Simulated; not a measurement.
# I, PBE: a self-consistent calculation at fixed positions

Program: an electronic-structure code (development build), plane waves with its own PAW datasets. The system is an isolated atom, molecule or cluster in a periodic box.

## Input

Lengths are in Å, energies in eV and positions fractional. Keys for the starting density, mixing and convergence are left out.

```yaml
crystal:
  lattice:
    - [9.393706, 0.0, 0.0]
    - [0.0, 6.24389, 0.0]
    - [0.0, 0.0, 8.199969]
  atoms:
    - { symbol: I, position: [0.836704, 0.809872, 0.002067] }
kpoints:
  mp_grid: { grid: [1, 1, 1], shift: [0.0, 0.0, 0.0] }
magnetization:
  spin_polarized: false
scf:
  occupations: { method: fermi_dirac }
  lower_state_search: "off"
hamiltonian:
  pseudopotentials: { kind: paw }
  xc: pbe
basis:
  ecutwfc: 420
```

## Result

- Free energy: -7511.6151 eV per cell, -7511.6151 eV per atom (its zero depends on the PAW datasets)
- Energy extrapolated to zero smearing: -7511.4801 eV per cell
- Valence electrons: 17
- k-points at the start of the run: 1
- Spin: not polarised

Electrons near each atom are the smooth valence density's integral over a sphere (radii in Å: I 1.40). The spheres may overlap, only waves up to 11 Å⁻¹ are summed, and the values aren't ionic charges.

| Atom | Electrons |
|---|---|
| I 1 | 14.89 |

Long-wave Fourier components of the smooth valence density, as its integral over the cell times exp(-iG·r), in electrons:

| h k l | d, Å | Re | Im |
|---|---|---|---|
| 1 0 0 | 9.394 | 8.26 | 13.6 |
| 0 0 1 | 8.200 | 15.6 | -0.20 |
| 0 1 0 | 6.244 | 5.43 | 13.7 |
| 1 0 1 | 6.178 | 7.78 | 12.5 |
| 1 0 -1 | 6.178 | 7.45 | 12.7 |
| 1 1 0 | 5.200 | -8.43 | 11.1 |
| 1 -1 0 | 5.200 | 13.7 | -2.34 |
| 0 1 1 | 4.968 | 5.19 | 12.7 |
| 0 1 -1 | 4.968 | 4.87 | 12.8 |
| 2 0 0 | 4.697 | -6.18 | 11.8 |
| 1 1 1 | 4.391 | -7.71 | 10.4 |
| 1 1 -1 | 4.391 | -7.98 | 10.2 |
| 1 -1 1 | 4.391 | 12.7 | -2.34 |
| 1 -1 -1 | 4.391 | 12.8 | -2.01 |

This state isn't known to be the ground state.
